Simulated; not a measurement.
# P2Fe2Se6Cl4Be2, a composed functional: a self-consistent calculation at fixed positions

Program: an electronic-structure code (development build), plane waves with its own PAW datasets. The cell is a stack of two films. It was generated, and needn't be a real material.

## Input

Lengths are in Å, energies in eV and positions fractional. Keys for the starting density, mixing and convergence are left out.

```yaml
crystal:
  lattice:
    - [6.951983, -0.038312, -0.009524]
    - [2.508105, -5.320249, 0.000269]
    - [-0.014515, -0.007297, 10.475176]
  atoms:
    - { symbol: P, position: [0.765936, 0.023982, 0.139693] }
    - { symbol: Fe, position: [0.537276, 0.632221, 0.308743] }
    - { symbol: Fe, position: [0.462622, 0.163314, 0.507726] }
    - { symbol: Se, position: [0.816736, 0.641045, 0.14733] }
    - { symbol: Se, position: [0.757511, 0.195117, 0.371633] }
    - { symbol: Se, position: [0.686785, 0.746925, 0.553158] }
    - { symbol: P, position: [0.448631, 0.183405, 0.072428] }
    - { symbol: Se, position: [0.366156, 0.555553, 0.056752] }
    - { symbol: Se, position: [0.217803, 0.625159, 0.452729] }
    - { symbol: Se, position: [0.301921, 0.084428, 0.254754] }
    - { symbol: Cl, position: [0.09619, 0.313533, 0.824923] }
    - { symbol: Cl, position: [0.744083, 0.082068, 0.747145] }
    - { symbol: Cl, position: [0.531883, 0.598395, 0.924471] }
    - { symbol: Cl, position: [0.313466, 0.797426, 0.643494] }
    - { symbol: Be, position: [0.806153, 0.252078, 0.874934] }
    - { symbol: Be, position: [0.035584, 0.140371, 0.695241] }
kpoints:
  mp_grid: { grid: [3, 4, 2], shift: [0.5, 0.0, 0.5] }
magnetization:
  spin_polarized: false
scf:
  occupations: { method: methfessel_paxton, width: 0.0288 }
  lower_state_search: "off"
hamiltonian:
  pseudopotentials: { kind: paw }
  xc: { exchange: rpw86, correlation: none }
basis:
  ecutwfc: 420
```

## Result

- Free energy: -47680.9282 eV per cell, -2980.0580 eV per atom (its zero depends on the PAW datasets)
- Energy extrapolated to zero smearing: -47680.9284 eV per cell
- Valence electrons: 170
- k-points at the start of the run: 12
- Spin: not polarised

Electrons near each atom are the smooth valence density's integral over a sphere (radii in Å: P 1.39, Fe 1.40, Se 1.40, Cl 1.28, Be 1.31). The spheres may overlap, only waves up to 11 Å⁻¹ are summed, and the values aren't ionic charges.

| Atom | Electrons |
|---|---|
| P 1 | 4.83 |
| Fe 2 | 15.34 |
| Fe 3 | 15.34 |
| Se 4 | 15.16 |
| Se 5 | 14.87 |
| Se 6 | 14.91 |
| P 7 | 5.18 |
| Se 8 | 15.83 |
| Se 9 | 14.81 |
| Se 10 | 14.92 |
| Cl 11 | 6.28 |
| Cl 12 | 6.31 |
| Cl 13 | 6.62 |
| Cl 14 | 6.23 |
| Be 15 | 2.18 |
| Be 16 | 2.09 |

Long-wave Fourier components of the smooth valence density, as its integral over the cell times exp(-iG·r), in electrons:

| h k l | d, Å | Re | Im |
|---|---|---|---|
| 0 0 1 | 10.475 | -25.6 | -39.5 |
| 1 0 0 | 6.272 | -43.6 | 4.34 |
| 1 0 -1 | 5.388 | 10.4 | -18.0 |
| 1 0 1 | 5.374 | 12.3 | 11.0 |
| 1 1 0 | 5.344 | -0.70 | 0.48 |
| 0 1 0 | 5.306 | -11.9 | 12.4 |
| 0 0 2 | 5.238 | 11.9 | -2.80 |
| 1 1 -1 | 4.763 | 10.5 | -7.15 |
| 1 1 1 | 4.758 | -2.33 | -9.05 |
| 0 1 1 | 4.736 | -13.6 | 7.28 |
| 0 1 -1 | 4.731 | -21.1 | -7.89 |
| 1 0 -2 | 4.026 | -18.8 | -8.32 |
| 1 0 2 | 4.014 | -12.0 | -6.77 |
| 1 1 -2 | 3.743 | 0.28 | 4.10 |

This state isn't known to be the ground state.
